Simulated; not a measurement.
# La2Se4Mo2O2, PBE: a self-consistent calculation at fixed positions

Program: an electronic-structure code (development build), plane waves with its own PAW datasets. The cell is a known structure type with other elements put in, at an estimated volume. It was generated, and needn't be a real material.

## Input

Lengths are in Å, energies in eV and positions fractional. Keys for the starting density, mixing and convergence are left out.

```yaml
crystal:
  lattice:
    - [0.0, 3.861723, 0.0]
    - [5.819815, -1.930861, 0.0]
    - [0.028056, 0.0, -8.384193]
  atoms:
    - { symbol: La, position: [0.23032, 0.46064, 0.80207] }
    - { symbol: La, position: [0.76968, 0.53936, 0.19793] }
    - { symbol: Se, position: [0.95307, 0.90614, 0.80056] }
    - { symbol: Se, position: [0.04693, 0.09386, 0.19944] }
    - { symbol: Se, position: [0.64068, 0.28136, 0.53517] }
    - { symbol: Se, position: [0.35932, 0.71864, 0.46483] }
    - { symbol: Mo, position: [0.5, 0.0, 0.0] }
    - { symbol: Mo, position: [0.0, 0.0, 0.5] }
    - { symbol: O, position: [0.6629, 0.3258, 0.9418] }
    - { symbol: O, position: [0.3371, 0.6742, 0.0582] }
kpoints:
  mp_grid: { grid: [5, 3, 2], shift: [0.5, 0.5, 0.5] }
magnetization:
  spin_polarized: false
scf:
  occupations: { method: fermi_dirac }
  lower_state_search: "off"
hamiltonian:
  pseudopotentials: { kind: paw }
  xc: pbe
basis:
  ecutwfc: 420
```

## Result

- Free energy: -45433.7176 eV per cell, -4543.3718 eV per atom (its zero depends on the PAW datasets)
- Energy extrapolated to zero smearing: -45433.5422 eV per cell
- Valence electrons: 126
- k-points at the start of the run: 15
- Spin: not polarised

Electrons near each atom are the smooth valence density's integral over a sphere (radii in Å: La 1.40, Se 1.40, Mo 1.40, O 0.95). The spheres may overlap, only waves up to 11 Å⁻¹ are summed, and the values aren't ionic charges.

| Atom | Electrons |
|---|---|
| La 1 | 8.26 |
| La 2 | 8.26 |
| Se 3 | 15.26 |
| Se 4 | 15.26 |
| Se 5 | 15.23 |
| Se 6 | 15.23 |
| Mo 7 | 12.98 |
| Mo 8 | 12.72 |
| O 9 | 5.76 |
| O 10 | 5.76 |

Long-wave Fourier components of the smooth valence density, as its integral over the cell times exp(-iG·r), in electrons:

| h k l | d, Å | Re | Im |
|---|---|---|---|
| 0 0 1 | 8.384 | -3.28 | 0.00 |
| 0 1 0 | 5.820 | 20.8 | 0.00 |
| 0 1 1 | 4.788 | 1.42 | 0.00 |
| 0 1 -1 | 4.773 | 5.00 | 0.00 |
| 0 0 2 | 4.192 | 20.5 | 0.00 |
| 1 0 0 | 3.665 | 4.07 | 0.00 |
| 1 -1 0 | 3.665 | 4.07 | 0.00 |
| 0 1 2 | 3.407 | -8.99 | 0.00 |
| 0 1 -2 | 3.396 | 12.1 | 0.00 |
| 1 0 1 | 3.360 | -4.27 | 0.00 |
| 1 -1 -1 | 3.360 | -4.27 | 0.00 |
| 1 0 -1 | 3.357 | 4.41 | 0.00 |
| 1 -1 1 | 3.357 | 4.41 | 0.00 |
| 0 2 0 | 2.910 | 5.05 | 0.00 |

This state isn't known to be the ground state.
